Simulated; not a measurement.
# Ba2Zn2Te2F2, r2SCAN with spin-orbit coupling: a self-consistent calculation at fixed positions

Program: an electronic-structure code (development build), plane waves with its own PAW datasets. The cell is a known structure type with other elements put in, at an estimated volume. It was generated, and needn't be a real material.

## Input

Lengths are in Å, energies in eV and positions fractional. Keys for the starting density, mixing and convergence are left out.

```yaml
crystal:
  lattice:
    - [4.401592, 0.0, 0.0]
    - [0.0, 4.401592, 0.0]
    - [0.0, 0.0, 10.015482]
  atoms:
    - { symbol: Ba, position: [0.25, 0.25, 0.33177] }
    - { symbol: Ba, position: [0.75, 0.75, 0.66823] }
    - { symbol: Zn, position: [0.25, 0.75, 0.0] }
    - { symbol: Zn, position: [0.75, 0.25, 0.0] }
    - { symbol: Te, position: [0.75, 0.75, 0.1491] }
    - { symbol: Te, position: [0.25, 0.25, 0.8509] }
    - { symbol: F, position: [0.25, 0.75, 0.5] }
    - { symbol: F, position: [0.75, 0.25, 0.5] }
kpoints:
  mp_grid: { grid: [4, 4, 2], shift: [0.0, 0.0, 0.5] }
magnetization:
  noncollinear: true
  spin_orbit: true
scf:
  occupations: { method: fermi_dirac, width: 0.0762 }
hamiltonian:
  pseudopotentials: { kind: paw_fr }
  xc: r2scan
basis:
  ecutwfc: 500
```

## Result

- Free energy: -34144.1506 eV per cell, -4268.0188 eV per atom (its zero depends on the PAW datasets)
- Energy extrapolated to zero smearing: -34144.1103 eV per cell
- Valence electrons: 90
- k-points at the start of the run: 6
- Spin: spinor wavefunctions, with every site's spin moment under 0.01 μB

Electrons near each atom are the smooth valence density's integral over a sphere (radii in Å: Ba 1.40, Zn 1.40, Te 1.40, F 0.96). The spheres may overlap, only waves up to 11 Å⁻¹ are summed, and the values aren't ionic charges.

| Atom | Electrons |
|---|---|
| Ba 1 | 7.32 |
| Ba 2 | 7.32 |
| Zn 3 | 11.39 |
| Zn 4 | 11.39 |
| Te 5 | 14.28 |
| Te 6 | 14.28 |
| F 7 | 6.71 |
| F 8 | 6.71 |

Long-wave Fourier components of the smooth valence density, as its integral over the cell times exp(-iG·r), in electrons:

| h k l | d, Å | Re | Im |
|---|---|---|---|
| 0 0 1 | 10.015 | 18.5 | 0.00 |
| 0 0 2 | 5.008 | 19.4 | 0.00 |
| 0 1 1 | 4.030 | 9.71 | 0.00 |
| 0 1 -1 | 4.030 | -9.71 | 0.00 |
| 1 0 1 | 4.030 | 9.71 | 0.00 |
| 1 0 -1 | 4.030 | -9.71 | 0.00 |
| 0 0 3 | 3.338 | -5.34 | 0.00 |
| 0 1 2 | 3.306 | 26.3 | 0.00 |
| 0 1 -2 | 3.306 | -26.3 | 0.00 |
| 1 0 2 | 3.306 | 26.3 | 0.00 |
| 1 0 -2 | 3.306 | -26.3 | 0.00 |
| 1 1 0 | 3.112 | 2.00 | 0.00 |
| 1 -1 0 | 3.112 | -2.00 | 0.00 |
| 1 1 1 | 2.972 | -1.94 | 0.00 |

This state isn't known to be the ground state.
